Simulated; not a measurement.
# F6TiRb2K, r2SCAN: a self-consistent calculation at fixed positions

Program: an electronic-structure code (development build), plane waves with its own PAW datasets. The cell is strained, with displaced atoms. It was generated, and needn't be a real material.

## Input

Lengths are in Å, energies in eV and positions fractional. Keys for the starting density, mixing and convergence are left out.

```yaml
crystal:
  lattice:
    - [0.044995, 4.569874, 4.49982]
    - [4.592784, 0.010264, 4.534551]
    - [4.569681, 4.581501, 0.033367]
  atoms:
    - { symbol: F, position: [0.771293, 0.228407, 0.211664] }
    - { symbol: F, position: [0.213981, 0.818212, 0.210806] }
    - { symbol: F, position: [0.237919, 0.746385, 0.816011] }
    - { symbol: F, position: [0.810179, 0.209597, 0.768407] }
    - { symbol: F, position: [0.180494, 0.266765, 0.786141] }
    - { symbol: F, position: [0.736329, 0.79591, 0.20587] }
    - { symbol: Ti, position: [0.977237, 0.005625, 0.998046] }
    - { symbol: Rb, position: [0.247674, 0.213039, 0.302968] }
    - { symbol: Rb, position: [0.755285, 0.773767, 0.730094] }
    - { symbol: K, position: [0.527702, 0.470232, 0.50144] }
kpoints:
  mp_grid: { grid: [4, 4, 4], shift: [0.0, 0.5, 0.5] }
magnetization:
  spin_polarized: false
scf:
  occupations: { method: fermi_dirac }
  lower_state_search: "off"
hamiltonian:
  pseudopotentials: { kind: paw }
  xc: r2scan
basis:
  ecutwfc: 500
```

## Result

- Free energy: -15476.1507 eV per cell, -1547.6151 eV per atom (its zero depends on the PAW datasets)
- Energy extrapolated to zero smearing: -15476.0293 eV per cell
- Valence electrons: 81
- k-points at the start of the run: 32
- Spin: not polarised

Electrons near each atom are the smooth valence density's integral over a sphere (radii in Å: F 0.96, Ti 1.40, Rb 1.40, K 1.40). The spheres may overlap, only waves up to 11 Å⁻¹ are summed, and the values aren't ionic charges.

| Atom | Electrons |
|---|---|
| F 1 | 6.74 |
| F 2 | 6.72 |
| F 3 | 6.72 |
| F 4 | 6.79 |
| F 5 | 6.72 |
| F 6 | 6.74 |
| Ti 7 | 11.47 |
| Rb 8 | 7.44 |
| Rb 9 | 7.44 |
| K 10 | 7.91 |

Long-wave Fourier components of the smooth valence density, as the integral over the cell of the density times exp(-iG·r), in electrons:

| h k l | d, Å | Re | Im |
|---|---|---|---|
| 1 1 1 | 5.280 | 8.31 | 0.71 |
| 0 1 0 | 5.264 | 11.5 | -2.08 |
| 0 0 1 | 5.228 | 9.46 | 0.33 |
| 1 0 0 | 5.210 | 10.4 | 2.72 |
| 1 0 1 | 4.571 | 17.2 | 3.85 |
| 0 1 1 | 4.558 | 16.8 | -0.66 |
| 1 1 0 | 4.500 | 16.9 | -1.59 |
| 1 1 2 | 3.235 | 12.4 | 2.24 |
| 1 2 1 | 3.227 | 10.6 | 0.07 |
| 1 -1 0 | 3.220 | 11.2 | 5.21 |
| 0 1 -1 | 3.207 | 11.5 | 7.66 |
| 2 1 1 | 3.206 | 12.1 | -2.54 |
| 1 0 -1 | 3.179 | 12.0 | -3.75 |
| 1 2 2 | 2.761 | -6.57 | 0.30 |

This state isn't known to be the ground state.
